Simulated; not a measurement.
# Bi4Pd2O8, PBE: a self-consistent calculation at fixed positions

Program: an electronic-structure code (development build), plane waves with its own PAW datasets. The cell matches entry 2002219 of the Crystallography Open Database, at 0.984 times its volume per atom.

## Input

Lengths are in Å, energies in eV and positions fractional. Keys for the starting density, mixing and convergence are left out.

```yaml
crystal:
  lattice:
    - [0.0, 0.0, 5.877557]
    - [4.288557, -4.288557, 2.938778]
    - [4.288557, 4.288557, -2.938778]
  atoms:
    - { symbol: Bi, position: [0.3222, 0.8556, 0.5] }
    - { symbol: Bi, position: [0.1778, 0.5, 0.8556] }
    - { symbol: Bi, position: [0.6778, 0.1444, 0.5] }
    - { symbol: Bi, position: [0.8222, 0.5, 0.1444] }
    - { symbol: Pd, position: [0.1699, 0.0, 0.0] }
    - { symbol: Pd, position: [0.6699, 0.0, 0.0] }
    - { symbol: O, position: [0.248, 0.112, 0.308] }
    - { symbol: O, position: [0.36, 0.692, 0.112] }
    - { symbol: O, position: [0.052, 0.888, 0.692] }
    - { symbol: O, position: [0.94, 0.308, 0.888] }
    - { symbol: O, position: [0.748, 0.692, 0.888] }
    - { symbol: O, position: [0.86, 0.888, 0.308] }
    - { symbol: O, position: [0.552, 0.308, 0.112] }
    - { symbol: O, position: [0.44, 0.112, 0.692] }
kpoints:
  mp_grid: { grid: [4, 3, 3], shift: [0.5, 0.5, 0.5] }
magnetization:
  spin_polarized: false
scf:
  occupations: { method: fermi_dirac }
  lower_state_search: "off"
hamiltonian:
  pseudopotentials: { kind: paw }
  xc: pbe
basis:
  ecutwfc: 420
```

## Result

- Free energy: -68062.7437 eV per cell, -4861.6245 eV per atom (its zero depends on the PAW datasets)
- Energy extrapolated to zero smearing: -68062.7205 eV per cell
- Valence electrons: 144
- k-points at the start of the run: 12
- Spin: not polarised

Electrons near each atom are the smooth valence density's integral over a sphere (radii in Å: Bi 1.40, Pd 1.40, O 0.95). The spheres may overlap, only waves up to 11 Å⁻¹ are summed, and the values aren't ionic charges.

| Atom | Electrons |
|---|---|
| Bi 1 | 12.80 |
| Bi 2 | 12.80 |
| Bi 3 | 12.80 |
| Bi 4 | 12.80 |
| Pd 5 | 17.82 |
| Pd 6 | 17.82 |
| O 7 | 5.68 |
| O 8 | 5.68 |
| O 9 | 5.68 |
| O 10 | 5.68 |
| O 11 | 5.68 |
| O 12 | 5.68 |
| O 13 | 5.68 |
| O 14 | 5.68 |

Long-wave Fourier components of the smooth valence density, as the integral over the cell of the density times exp(-iG·r), in electrons:

| h k l | d, Å | Re | Im |
|---|---|---|---|
| 0 0 1 | 6.065 | 31.7 | 0.00 |
| 0 1 0 | 6.065 | 31.7 | 0.00 |
| 0 1 -1 | 4.289 | -8.43 | 0.00 |
| 0 1 1 | 4.289 | -8.43 | 0.00 |
| 1 0 1 | 3.212 | 16.8 | 9.72 |
| 1 1 -2 | 3.212 | 16.8 | 9.72 |
| 1 1 1 | 3.212 | -16.8 | -9.72 |
| 1 -1 0 | 3.212 | -16.8 | -9.72 |
| 1 -1 -1 | 3.212 | 16.8 | 9.72 |
| 1 0 -2 | 3.212 | -16.8 | -9.72 |
| 1 2 -1 | 3.212 | -16.8 | -9.72 |
| 1 2 0 | 3.212 | 16.8 | 9.72 |
| 0 0 2 | 3.033 | 24.7 | 0.00 |
| 0 2 0 | 3.033 | 24.7 | 0.00 |

This state isn't known to be the ground state.
